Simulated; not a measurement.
# Ir2Mn2Nd, PBE: a self-consistent calculation at fixed positions

Program: an electronic-structure code (development build), plane waves with its own PAW datasets. The cell is a known structure type with other elements put in, then strained and with its atoms displaced. It was generated, and needn't be a real material.

## Input

Lengths are in Å, energies in eV and positions fractional. Keys for the starting density, mixing and convergence are left out.

```yaml
crystal:
  lattice:
    - [0.024069, 3.957316, 0.07706]
    - [3.690538, 0.024069, -0.00834]
    - [1.868467, 1.887548, -5.249823]
  atoms:
    - { symbol: Ir, position: [0.368966, 0.375263, 0.258079] }
    - { symbol: Ir, position: [0.623946, 0.620021, 0.761895] }
    - { symbol: Mn, position: [0.748034, 0.250945, 0.503338] }
    - { symbol: Mn, position: [0.251378, 0.757293, 0.495028] }
    - { symbol: Nd, position: [0.994963, 0.004474, 0.995164] }
kpoints:
  mp_grid: { grid: [5, 5, 4], shift: [0.0, 0.5, 0.0] }
magnetization:
  spin_polarized: false
scf:
  occupations: { method: fermi_dirac }
  lower_state_search: "off"
hamiltonian:
  pseudopotentials: { kind: paw }
  xc: pbe
basis:
  ecutwfc: 420
```

## Result

- Free energy: -38997.7414 eV per cell, -7799.5483 eV per atom (its zero depends on the PAW datasets)
- Energy extrapolated to zero smearing: -38997.4369 eV per cell
- Valence electrons: 78
- k-points at the start of the run: 51
- Spin: not polarised

Electrons near each atom are the smooth valence density's integral over a sphere (radii in Å: Ir 1.40, Mn 1.40, Nd 1.40). The spheres may overlap, only waves up to 11 Å⁻¹ are summed, and the values aren't ionic charges.

| Atom | Electrons |
|---|---|
| Ir 1 | 16.51 |
| Ir 2 | 16.42 |
| Mn 3 | 15.46 |
| Mn 4 | 15.53 |
| Nd 5 | 11.72 |

Long-wave Fourier components of the smooth valence density, as its integral over the cell times exp(-iG·r), in electrons:

| h k l | d, Å | Re | Im |
|---|---|---|---|
| 0 0 1 | 5.281 | -15.3 | 0.18 |
| 1 0 0 | 3.752 | -8.47 | -0.09 |
| 1 0 1 | 3.657 | -9.23 | 1.19 |
| 0 1 1 | 3.489 | -7.99 | 0.77 |
| 0 1 0 | 3.479 | -8.02 | -0.46 |
| 1 1 1 | 2.715 | 3.96 | 0.10 |
| 1 0 -1 | 2.682 | 18.8 | 1.09 |
| 1 -1 0 | 2.681 | 3.75 | -0.08 |
| 0 0 2 | 2.641 | 7.38 | 2.73 |
| 1 0 2 | 2.580 | 17.4 | -0.70 |
| 0 1 2 | 2.553 | 16.1 | -1.12 |
| 0 1 -1 | 2.541 | 15.5 | 0.62 |
| 1 1 0 | 2.438 | 22.7 | -0.43 |
| 1 -1 -1 | 2.420 | 22.2 | 0.51 |

This state isn't known to be the ground state.
